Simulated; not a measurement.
# IAs4O6Cs, r2SCAN: a self-consistent calculation at fixed positions

Program: an electronic-structure code (development build), plane waves with its own PAW datasets. The cell is a known structure type with other elements put in, at an estimated volume. It was generated, and needn't be a real material.

## Input

Lengths are in Å, energies in eV and positions fractional. Keys for the starting density, mixing and convergence are left out.

```yaml
crystal:
  lattice:
    - [2.712385, 4.697989, 0.0]
    - [-2.712385, 4.697989, 0.0]
    - [0.0, 0.0, 9.418618]
  atoms:
    - { symbol: I, position: [0.0, 0.0, 0.0] }
    - { symbol: As, position: [0.3333, 0.3334, 0.21503] }
    - { symbol: As, position: [0.6666, 0.6667, 0.21503] }
    - { symbol: As, position: [0.3333, 0.3334, 0.78497] }
    - { symbol: As, position: [0.6667, 0.6667, 0.78497] }
    - { symbol: O, position: [0.5, 0.5, 0.3209] }
    - { symbol: O, position: [0.5, 0.0, 0.3209] }
    - { symbol: O, position: [0.0, 0.5, 0.3209] }
    - { symbol: O, position: [0.0, 0.5, 0.6791] }
    - { symbol: O, position: [0.5, 0.0, 0.6791] }
    - { symbol: O, position: [0.5, 0.5, 0.6791] }
    - { symbol: Cs, position: [0.0, 0.0, 0.5] }
kpoints:
  mp_grid: { grid: [4, 4, 2], shift: [0.0, 0.0, 0.5] }
magnetization:
  spin_polarized: false
scf:
  occupations: { method: fermi_dirac }
  lower_state_search: "off"
hamiltonian:
  pseudopotentials: { kind: paw }
  xc: r2scan
basis:
  ecutwfc: 500
```

## Result

- Free energy: -36084.4496 eV per cell, -3007.0375 eV per atom (its zero depends on the PAW datasets)
- Energy extrapolated to zero smearing: -36084.4496 eV per cell
- Valence electrons: 122
- k-points at the start of the run: 10
- Spin: not polarised

Electrons near each atom are the smooth valence density's integral over a sphere (radii in Å: I 1.40, As 1.40, O 0.95, Cs 1.40). The spheres may overlap, only waves up to 11 Å⁻¹ are summed, and the values aren't ionic charges.

| Atom | Electrons |
|---|---|
| I 1 | 15.10 |
| As 2 | 14.65 |
| As 3 | 14.65 |
| As 4 | 14.65 |
| As 5 | 14.65 |
| O 6 | 5.74 |
| O 7 | 5.74 |
| O 8 | 5.74 |
| O 9 | 5.74 |
| O 10 | 5.74 |
| O 11 | 5.74 |
| Cs 12 | 6.69 |

Long-wave Fourier components of the smooth valence density, as its integral over the cell times exp(-iG·r), in electrons:

| h k l | d, Å | Re | Im |
|---|---|---|---|
| 0 0 1 | 9.419 | 5.34 | 0.00 |
| 0 0 2 | 4.709 | -45.0 | 0.00 |
| 1 1 0 | 4.698 | -16.1 | 0.00 |
| 1 0 0 | 4.698 | -16.1 | 0.00 |
| 0 1 0 | 4.698 | -16.1 | 0.01 |
| 1 1 1 | 4.204 | 7.07 | -0.01 |
| 1 1 -1 | 4.204 | 7.08 | 0.01 |
| 1 0 1 | 4.204 | 7.07 | 0.01 |
| 1 0 -1 | 4.204 | 7.08 | -0.01 |
| 0 1 1 | 4.204 | 7.07 | 0.00 |
| 0 1 -1 | 4.204 | 7.07 | 0.00 |
| 1 1 2 | 3.326 | 39.4 | -0.01 |
| 1 1 -2 | 3.326 | 39.4 | 0.00 |
| 1 0 2 | 3.326 | 39.4 | 0.01 |

This state isn't known to be the ground state.
